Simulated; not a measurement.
# W2Se4, r2SCAN50: a self-consistent calculation at fixed positions

Program: an electronic-structure code (development build), plane waves with its own PAW datasets. The cell is strained, with displaced atoms. It was generated, and needn't be a real material.

## Input

Lengths are in Å, energies in eV and positions fractional. Keys for the starting density, mixing and convergence are left out.

```yaml
crystal:
  lattice:
    - [3.34113, -0.013751, -0.019076]
    - [-1.682474, 2.930848, 0.005255]
    - [-0.075326, -0.019527, 13.117824]
  atoms:
    - { symbol: W, position: [0.365572, 0.709369, 0.243867], spin: 1.0 }
    - { symbol: W, position: [0.625691, 0.336069, 0.743904], spin: 1.0 }
    - { symbol: Se, position: [0.314602, 0.653006, 0.625514] }
    - { symbol: Se, position: [0.608498, 0.297469, 0.127188] }
    - { symbol: Se, position: [0.339916, 0.681538, 0.884769] }
    - { symbol: Se, position: [0.681308, 0.335331, 0.382578] }
kpoints:
  mp_grid: { grid: [4, 4, 1], shift: [0, 0, 0] }
magnetization:
  spin_polarized: true
scf:
  occupations: { method: methfessel_paxton, width: 0.2848 }
hamiltonian:
  pseudopotentials: { kind: paw }
  xc: r2scan50
basis:
  ecutwfc: 500
```

## Result

The hybrid ran on the mesh above. Its free energy and density were then corrected to a 6×6×2 mesh, by adding the change that an r2SCAN run showed between the two meshes.

- Free energy: -42687.3901 eV per cell, -7114.5650 eV per atom (its zero depends on the PAW datasets)
- Valence electrons: 92
- k-points at the start of the run: 10
- Spin: collinear, with every site's spin moment under 0.01 μB

Electrons near each atom are the smooth valence density's integral over a sphere (radii in Å: W 1.40, Se 1.40). The spheres may overlap, only waves up to 11 Å⁻¹ are summed, and the values aren't ionic charges.

| Atom | Electrons |
|---|---|
| W 1 | 12.44 |
| W 2 | 12.37 |
| Se 3 | 15.35 |
| Se 4 | 15.41 |
| Se 5 | 15.03 |
| Se 6 | 15.05 |

Long-wave Fourier components of the smooth valence density, as its integral over the cell times exp(-iG·r), in electrons:

| h k l | d, Å | Re | Im |
|---|---|---|---|
| 0 0 1 | 13.117 | 0.03 | -0.27 |
| 0 0 2 | 6.559 | -21.2 | -1.98 |
| 0 0 3 | 4.372 | 0.15 | 0.62 |
| 0 0 4 | 3.279 | -29.6 | 8.14 |
| 0 1 0 | 2.924 | -24.6 | -0.17 |
| 1 -1 0 | 2.911 | -27.1 | -1.62 |
| 1 0 0 | 2.891 | -32.1 | -2.66 |
| 0 1 -1 | 2.856 | 16.2 | 4.36 |
| 0 1 1 | 2.852 | -10.5 | -1.94 |
| 1 -1 -1 | 2.847 | 13.9 | -0.88 |
| 1 -1 1 | 2.837 | -11.5 | 1.58 |
| 1 0 -1 | 2.830 | -17.6 | -4.49 |
| 1 0 1 | 2.816 | 10.2 | -0.74 |
| 0 1 -2 | 2.674 | 5.55 | -0.04 |

This state isn't known to be the ground state.
